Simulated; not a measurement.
# Ca4ILiP2, PBE: a self-consistent calculation at fixed positions

Program: an electronic-structure code (development build), plane waves with its own PAW datasets. The cell is a crystal's, with a point defect. It was generated, and needn't be a real material.

## Input

Lengths are in Å, energies in eV and positions fractional. Keys for the starting density, mixing and convergence are left out.

```yaml
crystal:
  lattice:
    - [6.187723, 3.549021, -0.121189]
    - [-2.021471, 3.477828, -0.019402]
    - [1.975232, 1.094133, 7.014596]
  atoms:
    - { symbol: Ca, position: [0.265115, 0.487458, 0.680544] }
    - { symbol: Ca, position: [0.768422, 0.987769, 0.685128] }
    - { symbol: Ca, position: [0.23301, 0.011164, 0.300731] }
    - { symbol: Ca, position: [0.7404, 0.53424, 0.296906] }
    - { symbol: I, position: [0.980003, 0.984769, 0.023908] }
    - { symbol: Li, position: [0.5059, 0.53258, 0.980627] }
    - { symbol: P, position: [0.015718, 0.458846, 0.498266] }
    - { symbol: P, position: [0.48382, 0.955271, 0.481791] }
kpoints:
  mp_grid: { grid: [3, 5, 3], shift: [0.0, 0.0, 0.5] }
magnetization:
  spin_polarized: false
scf:
  occupations: { method: fermi_dirac }
  lower_state_search: "off"
hamiltonian:
  pseudopotentials: { kind: paw }
  xc: pbe
total_charge: 2
basis:
  ecutwfc: 420
```

## Result

- Free energy: -16516.4529 eV per cell, -2064.5566 eV per atom (its zero depends on the PAW datasets)
- Energy extrapolated to zero smearing: -16516.3799 eV per cell
- Valence electrons: 68
- k-points at the start of the run: 23
- Spin: not polarised

Electrons near each atom are the smooth valence density's integral over a sphere (radii in Å: Ca 1.40, I 1.40, Li 1.40, P 1.39). The spheres may overlap, only waves up to 11 Å⁻¹ are summed, and the values aren't ionic charges.

| Atom | Electrons |
|---|---|
| Ca 1 | 8.56 |
| Ca 2 | 8.44 |
| Ca 3 | 8.60 |
| Ca 4 | 8.53 |
| I 5 | 15.10 |
| Li 6 | 2.24 |
| P 7 | 4.57 |
| P 8 | 4.53 |

Long-wave Fourier components of the smooth valence density, as its integral over the cell times exp(-iG·r), in electrons:

| h k l | d, Å | Re | Im |
|---|---|---|---|
| 0 0 1 | 7.052 | -3.64 | -3.28 |
| 1 0 0 | 6.827 | 13.3 | 1.13 |
| 1 0 1 | 5.821 | 12.1 | 0.91 |
| 1 0 -1 | 4.319 | 10.3 | 4.74 |
| 0 1 0 | 4.022 | 10.6 | 2.68 |
| 1 0 2 | 3.585 | 9.39 | -3.82 |
| 0 0 2 | 3.526 | -1.02 | -4.51 |
| 0 1 -1 | 3.509 | 8.46 | 3.42 |
| 2 0 1 | 3.496 | 12.8 | 1.13 |
| 0 1 1 | 3.479 | 10.5 | -1.00 |
| 1 -1 0 | 3.470 | 13.5 | 2.13 |
| 1 1 0 | 3.462 | 7.69 | 0.68 |
| 2 0 0 | 3.414 | -6.89 | 3.22 |
| 1 -1 1 | 3.325 | -6.88 | -3.65 |

This state isn't known to be the ground state.
